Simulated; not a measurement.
# SrN2C, PBE: a self-consistent calculation at fixed positions

Program: an electronic-structure code (development build), plane waves with its own PAW datasets. The cell matches entry 2204347 of the Crystallography Open Database, at 1.035 times its volume per atom.

## Input

Lengths are in Å, energies in eV and positions fractional. Keys for the starting density, mixing and convergence are left out.

```yaml
crystal:
  lattice:
    - [2.009656, 3.480825, 0.0]
    - [-2.009656, 3.480825, 0.0]
    - [-2.009656, 1.160271, 5.067468]
  atoms:
    - { symbol: Sr, position: [0.5, 0.0, 0.5001] }
    - { symbol: "N", position: [0.082, 0.836, 0.246] }
    - { symbol: "N", position: [0.918, 0.164, 0.754] }
    - { symbol: C, position: [0.0, 0.0, 0.0] }
kpoints:
  mp_grid: { grid: [5, 6, 4], shift: [0.0, 0.5, 0.0] }
magnetization:
  spin_polarized: false
scf:
  occupations: { method: fermi_dirac }
  lower_state_search: "off"
hamiltonian:
  pseudopotentials: { kind: paw }
  xc: pbe
basis:
  ecutwfc: 420
```

## Result

- Free energy: -4566.5578 eV per cell, -1141.6394 eV per atom (its zero depends on the PAW datasets)
- Energy extrapolated to zero smearing: -4566.5578 eV per cell
- Valence electrons: 24
- k-points at the start of the run: 60
- Spin: not polarised

Electrons near each atom are the smooth valence density's integral over a sphere (radii in Å: Sr 1.40, N 1.02, C 1.06). The spheres may overlap, only waves up to 11 Å⁻¹ are summed, and the values aren't ionic charges.

| Atom | Electrons |
|---|---|
| Sr 1 | 8.04 |
| N 2 | 5.29 |
| N 3 | 5.29 |
| C 4 | 5.13 |

Long-wave Fourier components of the smooth valence density, as the integral over the cell of the density times exp(-iG·r), in electrons:

| h k l | d, Å | Re | Im |
|---|---|---|---|
| 0 0 1 | 5.067 | -3.91 | 0.00 |
| 0 1 1 | 3.393 | 3.79 | 0.00 |
| 1 0 0 | 3.393 | 3.79 | 0.00 |
| 1 1 0 | 3.393 | 3.79 | 0.00 |
| 0 1 0 | 3.165 | 11.0 | 0.00 |
| 1 0 -1 | 3.165 | 11.0 | 0.00 |
| 1 1 1 | 3.165 | 11.0 | 0.00 |
| 1 0 1 | 2.567 | 2.70 | 0.00 |
| 1 1 -1 | 2.567 | 2.70 | 0.00 |
| 0 1 2 | 2.567 | 2.70 | 0.00 |
| 0 0 2 | 2.534 | -0.53 | 0.00 |
| 0 1 -1 | 2.290 | -6.13 | 0.00 |
| 1 0 -2 | 2.290 | -6.13 | 0.00 |
| 1 1 2 | 2.290 | -6.13 | 0.00 |

This state isn't known to be the ground state.
